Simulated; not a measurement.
# Rh2La2In4, a composed functional: a self-consistent calculation at fixed positions

Program: an electronic-structure code (development build), plane waves with its own PAW datasets. The cell matches entry 7222787 of the Crystallography Open Database, at 0.989 times its volume per atom.

## Input

Lengths are in Å, energies in eV and positions fractional. Keys for the starting density, mixing and convergence are left out.

```yaml
crystal:
  lattice:
    - [4.465634, 0.0, 0.0]
    - [2.232817, -5.109774, 0.0]
    - [0.0, 0.0, -7.921968]
  atoms:
    - { symbol: Rh, position: [0.78927, 0.42146, 0.75] }
    - { symbol: Rh, position: [0.21073, 0.57854, 0.25] }
    - { symbol: La, position: [0.06437, 0.87126, 0.75] }
    - { symbol: La, position: [0.93563, 0.12874, 0.25] }
    - { symbol: In, position: [0.35174, 0.29652, 0.94903] }
    - { symbol: In, position: [0.64826, 0.70348, 0.44903] }
    - { symbol: In, position: [0.64826, 0.70348, 0.05097] }
    - { symbol: In, position: [0.35174, 0.29652, 0.55097] }
kpoints:
  mp_grid: { grid: [3, 2, 2], shift: [0, 0, 0] }
magnetization:
  spin_polarized: false
scf:
  occupations: { method: gaussian, width: 0.026 }
hamiltonian:
  pseudopotentials: { kind: paw }
  xc: { exchange: pbe, correlation: pbe, exx: { coeff: 0.092 } }
basis:
  ecutwfc: 420
```

## Result

The hybrid ran on the mesh above. Its free energy and density were then corrected to a 5×4×3 mesh, by adding the change that a PBE run showed between the two meshes.

- Free energy: -47710.8618 eV per cell, -5963.8577 eV per atom (its zero depends on the PAW datasets)
- Valence electrons: 108
- k-points at the start of the run: 8
- Spin: not polarised

Electrons near each atom are the smooth valence density's integral over a sphere (radii in Å: Rh 1.40, La 1.40, In 1.40). The spheres may overlap, only waves up to 11 Å⁻¹ are summed, and the values aren't ionic charges.

| Atom | Electrons |
|---|---|
| Rh 1 | 16.37 |
| Rh 2 | 16.37 |
| La 3 | 8.26 |
| La 4 | 8.26 |
| In 5 | 11.59 |
| In 6 | 11.59 |
| In 7 | 11.59 |
| In 8 | 11.59 |

Long-wave Fourier components of the smooth valence density, as its integral over the cell times exp(-iG·r), in electrons:

| h k l | d, Å | Re | Im |
|---|---|---|---|
| 0 1 0 | 5.110 | -27.4 | 0.00 |
| 0 1 1 | 4.294 | 15.3 | 0.00 |
| 0 1 -1 | 4.294 | -15.3 | 0.00 |
| 1 0 0 | 4.092 | -4.99 | 0.00 |
| 1 1 0 | 4.092 | -4.99 | 0.00 |
| 0 0 2 | 3.961 | -8.06 | 0.00 |
| 1 0 1 | 3.636 | -11.0 | 0.00 |
| 1 0 -1 | 3.636 | 11.0 | 0.00 |
| 1 1 1 | 3.636 | 11.0 | 0.00 |
| 1 1 -1 | 3.636 | -11.0 | 0.00 |
| 0 1 2 | 3.131 | 6.54 | 0.00 |
| 0 1 -2 | 3.131 | 6.54 | 0.00 |
| 1 0 2 | 2.846 | -25.5 | 0.00 |
| 1 0 -2 | 2.846 | -25.5 | 0.00 |

This state isn't known to be the ground state.
